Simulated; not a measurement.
# Ca2Mg4Sb4, PBE: a self-consistent calculation at fixed positions

Program: an electronic-structure code (development build), plane waves with its own PAW datasets. The cell is strained, with displaced atoms. It was generated, and needn't be a real material.

## Input

Lengths are in Å, energies in eV and positions fractional. Keys for the starting density, mixing and convergence are left out.

```yaml
crystal:
  lattice:
    - [6.943659, 4.037811, -0.011105]
    - [-2.313551, 4.036075, -0.003569]
    - [-0.006129, -0.010242, 7.562443]
  atoms:
    - { symbol: Ca, position: [0.00572, 0.00992, 0.001453] }
    - { symbol: Ca, position: [0.500835, 0.493655, 0.991892] }
    - { symbol: Mg, position: [0.166529, 0.505588, 0.636467] }
    - { symbol: Mg, position: [0.662543, 0.994002, 0.635535] }
    - { symbol: Mg, position: [0.33478, 0.999311, 0.370744] }
    - { symbol: Mg, position: [0.828723, 0.500095, 0.362734] }
    - { symbol: Sb, position: [0.165114, 0.505526, 0.247737] }
    - { symbol: Sb, position: [0.671796, 0.006681, 0.245899] }
    - { symbol: Sb, position: [0.333765, 0.995813, 0.758713] }
    - { symbol: Sb, position: [0.830076, 0.509915, 0.754301] }
kpoints:
  mp_grid: { grid: [3, 4, 3], shift: [0.0, 0.0, 0.5] }
magnetization:
  spin_polarized: false
scf:
  occupations: { method: fermi_dirac }
  lower_state_search: "off"
hamiltonian:
  pseudopotentials: { kind: paw }
  xc: pbe
basis:
  ecutwfc: 420
```

## Result

- Free energy: -37274.0168 eV per cell, -3727.4017 eV per atom (its zero depends on the PAW datasets)
- Energy extrapolated to zero smearing: -37274.0162 eV per cell
- Valence electrons: 120
- k-points at the start of the run: 19
- Spin: not polarised

Electrons near each atom are the smooth valence density's integral over a sphere (radii in Å: Ca 1.40, Mg 1.40, Sb 1.40). The spheres may overlap, only waves up to 11 Å⁻¹ are summed, and the values aren't ionic charges.

| Atom | Electrons |
|---|---|
| Ca 1 | 8.38 |
| Ca 2 | 8.38 |
| Mg 3 | 8.89 |
| Mg 4 | 8.92 |
| Mg 5 | 8.88 |
| Mg 6 | 8.92 |
| Sb 7 | 13.28 |
| Sb 8 | 13.29 |
| Sb 9 | 13.30 |
| Sb 10 | 13.28 |

Long-wave Fourier components of the smooth valence density, as the integral over the cell of the density times exp(-iG·r), in electrons:

| h k l | d, Å | Re | Im |
|---|---|---|---|
| 1 0 0 | 8.032 | -0.28 | 0.24 |
| 0 0 1 | 7.562 | -5.22 | 0.55 |
| 1 0 -1 | 5.514 | -0.33 | 1.05 |
| 1 0 1 | 5.498 | 0.82 | -1.45 |
| 0 1 0 | 4.652 | 0.01 | 0.85 |
| 1 1 0 | 4.037 | -23.5 | -0.03 |
| 2 0 0 | 4.016 | -24.8 | -0.87 |
| 1 -1 0 | 4.015 | -24.2 | -0.86 |
| 0 1 -1 | 3.965 | 1.55 | -0.91 |
| 0 1 1 | 3.960 | -1.35 | -1.24 |
| 0 0 2 | 3.781 | -32.9 | 1.49 |
| 1 1 -1 | 3.565 | 6.03 | 0.66 |
| 1 1 1 | 3.557 | 38.1 | -1.58 |
| 2 0 -1 | 3.551 | 37.1 | -0.81 |

This state isn't known to be the ground state.
